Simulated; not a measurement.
# Au3B3Cd3, a composed functional: a self-consistent calculation at fixed positions

Program: an electronic-structure code (development build), plane waves with its own PAW datasets. The cell is a known structure type with other elements put in, at an estimated volume. It was generated, and needn't be a real material.

## Input

Lengths are in Å, energies in eV and positions fractional. Keys for the starting density, mixing and convergence are left out.

```yaml
crystal:
  lattice:
    - [7.125676, 0.0, 0.0]
    - [-3.562838, 6.171018, 0.0]
    - [0.0, 0.0, 3.262751]
  atoms:
    - { symbol: Au, position: [0.0, 0.0, 0.0] }
    - { symbol: Au, position: [0.3333, 0.6667, 0.5] }
    - { symbol: Au, position: [0.6667, 0.3333, 0.5] }
    - { symbol: B, position: [0.2816, 0.0, 0.5] }
    - { symbol: B, position: [0.7184, 0.7184, 0.5] }
    - { symbol: B, position: [0.0, 0.2816, 0.5] }
    - { symbol: Cd, position: [0.6152, 0.0, 0.0] }
    - { symbol: Cd, position: [0.3848, 0.3848, 0.0] }
    - { symbol: Cd, position: [0.0, 0.6152, 0.0] }
kpoints:
  mp_grid: { grid: [2, 2, 4], shift: [0, 0, 0] }
magnetization:
  spin_polarized: false
scf:
  occupations: { method: cold, width: 0.0753 }
hamiltonian:
  pseudopotentials: { kind: paw }
  xc: { preset: r2scan0, exx: 0.096 }
basis:
  ecutwfc: 500
```

## Result

The hybrid ran on the mesh above. Its free energy and density were then corrected to a 3×3×6 mesh, by adding the change that an r2SCAN run showed between the two meshes.

- Free energy: -64752.9977 eV per cell, -7194.7775 eV per atom (its zero depends on the PAW datasets)
- Valence electrons: 126
- k-points at the start of the run: 9
- Spin: not polarised

Electrons near each atom are the smooth valence density's integral over a sphere (radii in Å: Au 1.40, B 1.15, Cd 1.40). The spheres may overlap, only waves up to 11 Å⁻¹ are summed, and the values aren't ionic charges.

| Atom | Electrons |
|---|---|
| Au 1 | 17.92 |
| Au 2 | 18.02 |
| Au 3 | 18.02 |
| B 4 | 2.21 |
| B 5 | 2.21 |
| B 6 | 2.21 |
| Cd 7 | 18.82 |
| Cd 8 | 18.82 |
| Cd 9 | 18.82 |

Long-wave Fourier components of the smooth valence density, as its integral over the cell times exp(-iG·r), in electrons:

| h k l | d, Å | Re | Im |
|---|---|---|---|
| 0 1 0 | 6.171 | -7.44 | 0.00 |
| 1 0 0 | 6.171 | -7.44 | 0.00 |
| 1 -1 0 | 6.171 | -7.45 | 0.00 |
| 1 1 0 | 3.563 | 17.5 | 30.7 |
| 1 -2 0 | 3.563 | 17.5 | 30.7 |
| 2 -1 0 | 3.563 | 17.5 | -30.7 |
| 0 0 1 | 3.263 | 25.6 | 0.00 |
| 0 2 0 | 3.086 | 15.9 | 0.00 |
| 2 0 0 | 3.086 | 15.9 | 0.00 |
| 2 -2 0 | 3.086 | 15.9 | 0.00 |
| 0 1 1 | 2.884 | 15.4 | 0.00 |
| 0 1 -1 | 2.884 | 15.4 | 0.00 |
| 1 0 1 | 2.884 | 15.4 | 0.00 |
| 1 0 -1 | 2.884 | 15.4 | 0.00 |

This state isn't known to be the ground state.
